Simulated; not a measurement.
# NaO2SnLiPd2, PBE +U: a self-consistent calculation at fixed positions

Program: an electronic-structure code (development build), plane waves with its own PAW datasets. The cell is a stack of two films. It was generated, and needn't be a real material.

## Input

Lengths are in Å, energies in eV and positions fractional. Keys for the starting density, mixing and convergence are left out.

```yaml
crystal:
  lattice:
    - [3.846211, 0.002734, 0.039195]
    - [1.925473, 3.403507, 0.040296]
    - [0.072285, 0.044076, 7.461801]
  atoms:
    - { symbol: Na, position: [0.074073, 0.097, 0.168855], spin: 0.0 }
    - { symbol: O, position: [0.375304, 0.382461, 0.246372], spin: 0.0 }
    - { symbol: O, position: [0.663913, 0.741172, 0.079811], spin: 0.0 }
    - { symbol: Sn, position: [0.611759, 0.135994, 0.731725], spin: 0.0 }
    - { symbol: Li, position: [0.944636, 0.497292, 0.418282], spin: 0.0 }
    - { symbol: Pd, position: [0.041069, 0.451039, 0.859264], spin: 1.0 }
    - { symbol: Pd, position: [0.285773, 0.820653, 0.601442], spin: 1.0 }
kpoints:
  mp_grid: { grid: [5, 5, 3], shift: [0.5, 0.5, 0.5] }
magnetization:
  spin_polarized: true
scf:
  occupations: { method: methfessel_paxton, width: 0.1068 }
hamiltonian:
  pseudopotentials: { kind: paw }
  xc: pbe
  hubbard:
    projectors: all-electron-ortho-atomic
    sites:
      - { species: Pd, l: d, u_eff: 2.98 }
      - { species: O, l: p, u_eff: 3.33 }
basis:
  ecutwfc: 420
```

## Result

- Free energy: -22786.4395 eV per cell, -3255.2056 eV per atom (its zero depends on the PAW datasets)
- Energy extrapolated to zero smearing: -22786.4401 eV per cell
- Valence electrons: 74
- k-points at the start of the run: 38
- Spin: collinear
- Total spin moment of the cell: about 1.7 μB

Electrons near each atom are the smooth valence density's integral over a sphere (radii in Å: Na 1.40, O 0.95, Sn 1.40, Li 1.40, Pd 1.40). The spheres may overlap, only waves up to 11 Å⁻¹ are summed, and the values aren't ionic charges. The spin moments are the program's own, from other spheres that don't overlap.

| Atom | Electrons | Spin moment, μB |
|---|---|---|
| Na 1 | 8.77 | 0.00 |
| O 2 | 5.42 | 0.76 |
| O 3 | 5.44 | 0.78 |
| Sn 4 | 13.09 | 0.00 |
| Li 5 | 3.01 | -0.01 |
| Pd 6 | 17.87 | 0.04 |
| Pd 7 | 17.69 | 0.01 |

Long-wave Fourier components of the smooth valence density, as its integral over the cell times exp(-iG·r), in electrons:

| h k l | d, Å | Re | Im |
|---|---|---|---|
| 0 0 1 | 7.460 | 2.71 | 18.1 |
| 0 0 2 | 3.730 | -13.3 | -10.8 |
| 0 1 0 | 3.402 | -0.84 | -1.58 |
| 1 1 0 | 3.350 | -5.11 | -4.39 |
| 1 0 0 | 3.346 | 4.86 | -11.8 |
| 0 1 1 | 3.109 | -9.55 | -9.03 |
| 1 1 1 | 3.083 | -20.8 | -3.98 |
| 0 1 -1 | 3.081 | -6.18 | -7.40 |
| 1 0 1 | 3.066 | 9.69 | 7.32 |
| 1 0 -1 | 3.040 | 8.98 | 8.64 |
| 1 1 -1 | 3.030 | -9.45 | 4.14 |
| 0 1 2 | 2.529 | 8.59 | -5.23 |
| 1 1 2 | 2.522 | -9.56 | -29.3 |
| 1 0 2 | 2.505 | -3.69 | 10.8 |

This state isn't known to be the ground state.
